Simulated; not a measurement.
# Eu2As2O8, PBE: a self-consistent calculation at fixed positions

Program: an electronic-structure code (development build), plane waves with its own PAW datasets. The cell is disordered. It was generated, and needn't be a real material.

## Input

Lengths are in Å, energies in eV and positions fractional. Keys for the starting density, mixing and convergence are left out.

```yaml
crystal:
  lattice:
    - [6.002441, 0.784822, -0.622771]
    - [-0.885632, 5.01636, 3.414152]
    - [-0.948902, -1.080354, 5.443139]
  atoms:
    - { symbol: Eu, position: [0.808479, 0.484986, 0.31498] }
    - { symbol: Eu, position: [0.149088, 0.002956, 0.386049] }
    - { symbol: As, position: [0.94494, 0.931664, 0.85799] }
    - { symbol: As, position: [0.544631, 0.66627, 0.734344] }
    - { symbol: O, position: [0.627241, 0.037783, 0.50957] }
    - { symbol: O, position: [0.899565, 0.648068, 0.709239] }
    - { symbol: O, position: [0.298314, 0.71421, 0.149699] }
    - { symbol: O, position: [0.887151, 0.279285, 0.876] }
    - { symbol: O, position: [0.497853, 0.022762, 0.825812] }
    - { symbol: O, position: [0.574258, 0.335748, 0.696927] }
    - { symbol: O, position: [0.182163, 0.448292, 0.982751] }
    - { symbol: O, position: [0.278045, 0.503196, 0.497477] }
kpoints:
  mp_grid: { grid: [3, 3, 4], shift: [0.5, 0.5, 0.5] }
magnetization:
  spin_polarized: false
scf:
  occupations: { method: fermi_dirac }
  lower_state_search: "off"
hamiltonian:
  pseudopotentials: { kind: paw }
  xc: pbe
basis:
  ecutwfc: 420
```

## Result

- Free energy: -31752.9538 eV per cell, -2646.0795 eV per atom (its zero depends on the PAW datasets)
- Energy extrapolated to zero smearing: -31752.0286 eV per cell
- Valence electrons: 112
- k-points at the start of the run: 18
- Spin: not polarised

Electrons near each atom are the smooth valence density's integral over a sphere (radii in Å: Eu 1.40, As 1.40, O 0.95). The spheres may overlap, only waves up to 11 Å⁻¹ are summed, and the values aren't ionic charges.

| Atom | Electrons |
|---|---|
| Eu 1 | 14.59 |
| Eu 2 | 14.60 |
| As 3 | 13.85 |
| As 4 | 13.82 |
| O 5 | 5.45 |
| O 6 | 5.45 |
| O 7 | 5.28 |
| O 8 | 5.39 |
| O 9 | 5.30 |
| O 10 | 5.36 |
| O 11 | 5.27 |
| O 12 | 5.36 |

Long-wave Fourier components of the smooth valence density, as its integral over the cell times exp(-iG·r), in electrons:

| h k l | d, Å | Re | Im |
|---|---|---|---|
| 1 0 0 | 5.822 | 7.05 | 7.26 |
| 0 1 0 | 5.603 | -2.78 | 11.0 |
| 0 0 1 | 4.945 | -7.42 | 16.8 |
| 0 1 1 | 4.763 | -6.11 | 6.80 |
| 1 0 -1 | 4.421 | 21.1 | 12.1 |
| 1 -1 -1 | 4.225 | 12.4 | -0.17 |
| 1 1 0 | 4.093 | 11.6 | -11.2 |
| 1 -1 0 | 3.984 | 4.84 | -5.32 |
| 1 0 1 | 3.340 | -5.30 | -10.9 |
| 1 1 1 | 3.312 | -11.0 | 6.67 |
| 0 1 -1 | 3.140 | 6.43 | -2.57 |
| 1 1 -1 | 3.015 | 12.8 | 6.49 |
| 0 2 1 | 3.002 | -10.7 | -4.21 |
| 2 0 0 | 2.911 | 4.33 | -0.18 |

This state isn't known to be the ground state.
